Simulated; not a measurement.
# Ir2O4, PBEsol +U with spin-orbit coupling: a self-consistent calculation at fixed positions

Program: an electronic-structure code (development build), plane waves with its own PAW datasets. The cell is a known structure type with other elements put in, at an estimated volume. It was generated, and needn't be a real material.

## Input

Lengths are in Å, energies in eV and positions fractional. Keys for the starting density, mixing and convergence are left out.

```yaml
crystal:
  lattice:
    - [4.67772155, 0.0, 0.0]
    - [0.0, 4.67772155, 0.0]
    - [0.0, 0.0, 3.0749081]
  atoms:
    - { symbol: Ir, position: [0.0, 0.0, 0.0] }
    - { symbol: Ir, position: [0.5, 0.5, 0.5] }
    - { symbol: O, position: [0.304, 0.304, 0.0] }
    - { symbol: O, position: [0.696, 0.696, 0.0] }
    - { symbol: O, position: [0.804, 0.196, 0.5] }
    - { symbol: O, position: [0.196, 0.804, 0.5] }
kpoints:
  mp_grid: { grid: [4, 4, 6], shift: [0.5, 0.5, 0.5] }
magnetization:
  noncollinear: true
  spin_orbit: true
scf:
  occupations: { method: fermi_dirac }
hamiltonian:
  pseudopotentials: { kind: paw_fr }
  xc: pbesol
  hubbard:
    projectors: all-electron-ortho-atomic
    sites: [{ species: Ir, l: d, u_eff: 3.63 }]
basis:
  ecutwfc: 420
```

## Result

- Free energy: -25893.5731 eV per cell, -4315.5955 eV per atom (its zero depends on the PAW datasets)
- Energy extrapolated to zero smearing: -25893.5268 eV per cell
- Valence electrons: 58
- k-points at the start of the run: 9
- Spin: spinor wavefunctions, with every site's spin moment under 0.01 μB

Electrons near each atom are the smooth valence density's integral over a sphere (radii in Å: Ir 1.40, O 0.95). The spheres may overlap, only waves up to 11 Å⁻¹ are summed, and the values aren't ionic charges.

| Atom | Electrons |
|---|---|
| Ir 1 | 16.40 |
| Ir 2 | 16.40 |
| O 3 | 5.70 |
| O 4 | 5.70 |
| O 5 | 5.70 |
| O 6 | 5.70 |

Eigenvalues of the Hubbard occupation matrices (spin and orbital together):

- Ir 1 5d: 0.40 0.40 0.42 0.42 0.80 0.80 0.95 0.95 0.98 0.98
- Ir 2 5d: 0.40 0.40 0.42 0.42 0.80 0.80 0.95 0.95 0.98 0.98

Long-wave Fourier components of the smooth valence density, as its integral over the cell times exp(-iG·r), in electrons:

| h k l | d, Å | Re | Im |
|---|---|---|---|
| 1 1 0 | 3.308 | 23.3 | 0.00 |
| 1 -1 0 | 3.308 | 23.3 | 0.00 |
| 0 1 1 | 2.570 | 11.4 | 0.00 |
| 0 1 -1 | 2.570 | 11.4 | 0.00 |
| 1 0 1 | 2.570 | 11.4 | 0.00 |
| 1 0 -1 | 2.570 | 11.4 | 0.00 |
| 0 2 0 | 2.339 | 3.64 | 0.00 |
| 2 0 0 | 2.339 | 3.64 | 0.00 |
| 1 1 1 | 2.252 | -12.2 | 0.00 |
| 1 1 -1 | 2.252 | -12.2 | 0.00 |
| 1 -1 1 | 2.252 | 12.2 | 0.00 |
| 1 -1 -1 | 2.252 | 12.2 | 0.00 |
| 1 2 0 | 2.092 | 7.49 | 0.00 |
| 1 -2 0 | 2.092 | -7.49 | 0.00 |

This state isn't known to be the ground state.
